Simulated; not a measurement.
# CsCrP2S7, a composed functional: a self-consistent calculation at fixed positions

Program: an electronic-structure code (development build), plane waves with its own PAW datasets. The cell is a slab in vacuum. It was generated, and needn't be a real material.

## Input

Lengths are in Å, energies in eV and positions fractional. Keys for the starting density, mixing and convergence are left out.

```yaml
crystal:
  lattice:
    - [9.70857, 0.0, 0.0]
    - [0.030788, 6.500699, 0.0]
    - [0.0, 0.0, 20.12260805]
  atoms:
    - { symbol: Cs, position: [0.634689, 0.174946, 0.55475151] }
    - { symbol: Cr, position: [0.176795, 0.592029, 0.5356217] }
    - { symbol: P, position: [0.438283, 0.70529, 0.45843066] }
    - { symbol: P, position: [0.063148, 0.128461, 0.55214509] }
    - { symbol: S, position: [0.411741, 0.723584, 0.55572658] }
    - { symbol: S, position: [0.980254, 0.39181, 0.50123595] }
    - { symbol: S, position: [0.271768, 0.540098, 0.42241045] }
    - { symbol: S, position: [0.257538, 0.228443, 0.57758955] }
    - { symbol: S, position: [0.617497, 0.558036, 0.42806417] }
    - { symbol: S, position: [0.047172, 0.876682, 0.49831617] }
    - { symbol: S, position: [0.434456, 0.015131, 0.42397959] }
kpoints:
  mp_grid: { grid: [2, 3, 1], shift: [0.5, 0.0, 0.0] }
magnetization:
  spin_polarized: false
scf:
  occupations: { method: fermi_dirac }
  lower_state_search: "off"
hamiltonian:
  pseudopotentials: { kind: paw }
  xc: { exchange: slater, correlation: pbe }
efield:
  axis: 3
  dipole_correction: true
  amplitude: -0.121
basis:
  ecutwfc: 420
```

## Result

- Free energy: -16128.5979 eV per cell, -1466.2362 eV per atom (its zero depends on the PAW datasets)
- Energy extrapolated to zero smearing: -16128.4203 eV per cell
- Valence electrons: 75
- k-points at the start of the run: 3
- Spin: not polarised

Electrons near each atom are the smooth valence density's integral over a sphere (radii in Å: Cs 1.40, Cr 1.40, P 1.39, S 1.32). The spheres may overlap, only waves up to 11 Å⁻¹ are summed, and the values aren't ionic charges.

| Atom | Electrons |
|---|---|
| Cs 1 | 6.66 |
| Cr 2 | 13.17 |
| P 3 | 5.53 |
| P 4 | 5.14 |
| S 5 | 5.43 |
| S 6 | 5.23 |
| S 7 | 5.22 |
| S 8 | 5.27 |
| S 9 | 5.21 |
| S 10 | 5.42 |
| S 11 | 5.14 |

Long-wave Fourier components of the smooth valence density, as its integral over the cell times exp(-iG·r), in electrons:

| h k l | d, Å | Re | Im |
|---|---|---|---|
| 0 0 1 | 20.123 | -69.3 | 2.92 |
| 0 0 2 | 10.061 | 54.1 | -5.88 |
| 1 0 0 | 9.709 | -3.53 | -22.9 |
| 1 0 1 | 8.744 | 4.47 | 25.9 |
| 1 0 -1 | 8.744 | -0.57 | 16.5 |
| 1 0 2 | 6.986 | -2.55 | -24.6 |
| 1 0 -2 | 6.986 | 6.86 | -8.37 |
| 0 0 3 | 6.707 | -34.2 | 8.74 |
| 0 1 0 | 6.501 | -10.7 | 4.57 |
| 0 1 1 | 6.186 | 14.5 | -3.09 |
| 0 1 -1 | 6.186 | 6.09 | -6.50 |
| 1 0 3 | 5.519 | -0.83 | 20.0 |
| 1 0 -3 | 5.519 | -13.5 | 0.91 |
| 0 1 2 | 5.460 | -15.8 | 2.76 |

This state isn't known to be the ground state.
